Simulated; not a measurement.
# O3VCu, RPBE +U: a self-consistent calculation at fixed positions

Program: an electronic-structure code (development build), plane waves with its own PAW datasets. The cell is strained, with displaced atoms. It was generated, and needn't be a real material.

## Input

Lengths are in Å, energies in eV and positions fractional. Keys for the starting density, mixing and convergence are left out.

```yaml
crystal:
  lattice:
    - [4.76432, -0.037377, 0.098083]
    - [2.241829, 4.596396, -0.059337]
    - [-2.236228, 1.018056, 4.155992]
  atoms:
    - { symbol: O, position: [0.34359, 0.22955, 0.95029] }
    - { symbol: V, position: [0.212453, 0.936049, 0.858769] }
    - { symbol: O, position: [0.020137, 0.772425, 0.581506] }
    - { symbol: O, position: [0.272427, 0.759992, 0.198434] }
    - { symbol: Cu, position: [0.185496, 0.462958, 0.328028] }
kpoints:
  mp_grid: { grid: [5, 4, 4], shift: [0.0, 0.0, 0.5] }
magnetization:
  spin_polarized: true
scf:
  occupations: { method: gaussian, width: 0.2729 }
hamiltonian:
  pseudopotentials: { kind: paw }
  xc: rpbe
  hubbard:
    projectors: all-electron-ortho-atomic
    sites:
      - { species: Cu, l: d, u: 2.75, j: 0.89 }
      - { species: V, l: d, u: 3.93, j: 0.78 }
    double_counting: amf
basis:
  ecutwfc: 420
```

## Result

- Free energy: -11252.6690 eV per cell, -2250.5338 eV per atom (its zero depends on the PAW datasets)
- Energy extrapolated to zero smearing: -11252.6462 eV per cell
- Valence electrons: 50
- k-points at the start of the run: 40
- Spin: collinear
- Total spin moment of the cell: about 0.0 μB

Electrons near each atom are the smooth valence density's integral over a sphere (radii in Å: O 0.95, V 1.40, Cu 1.40). The spheres may overlap, only waves up to 11 Å⁻¹ are summed, and the values aren't ionic charges. The spin moments are the program's own, from other spheres that don't overlap.

| Atom | Electrons | Spin moment, μB |
|---|---|---|
| O 1 | 5.53 | -0.07 |
| V 2 | 13.60 | 0.41 |
| O 3 | 5.67 | -0.07 |
| O 4 | 5.65 | -0.09 |
| Cu 5 | 18.13 | -0.49 |

Long-wave Fourier components of the smooth valence density, as the integral over the cell of the density times exp(-iG·r), in electrons:

| h k l | d, Å | Re | Im |
|---|---|---|---|
| 0 1 0 | 4.513 | -4.87 | 5.59 |
| 0 0 1 | 4.223 | 0.82 | -7.42 |
| 1 1 0 | 3.942 | -1.95 | 11.4 |
| 1 0 -1 | 3.900 | -0.10 | -2.77 |
| 1 0 0 | 3.762 | 9.85 | -33.3 |
| 1 1 -1 | 3.503 | -8.62 | -19.6 |
| 0 1 1 | 3.467 | 10.2 | 16.1 |
| 0 1 -1 | 2.804 | 13.0 | -20.7 |
| 1 -1 -1 | 2.597 | -18.6 | -15.7 |
| 1 2 0 | 2.529 | 15.1 | -3.09 |
| 1 1 1 | 2.505 | 14.1 | -4.45 |
| 1 0 -2 | 2.404 | -18.2 | 6.42 |
| 1 -1 0 | 2.389 | -4.22 | -0.01 |
| 2 1 -1 | 2.377 | -12.9 | -4.60 |

This state isn't known to be the ground state.
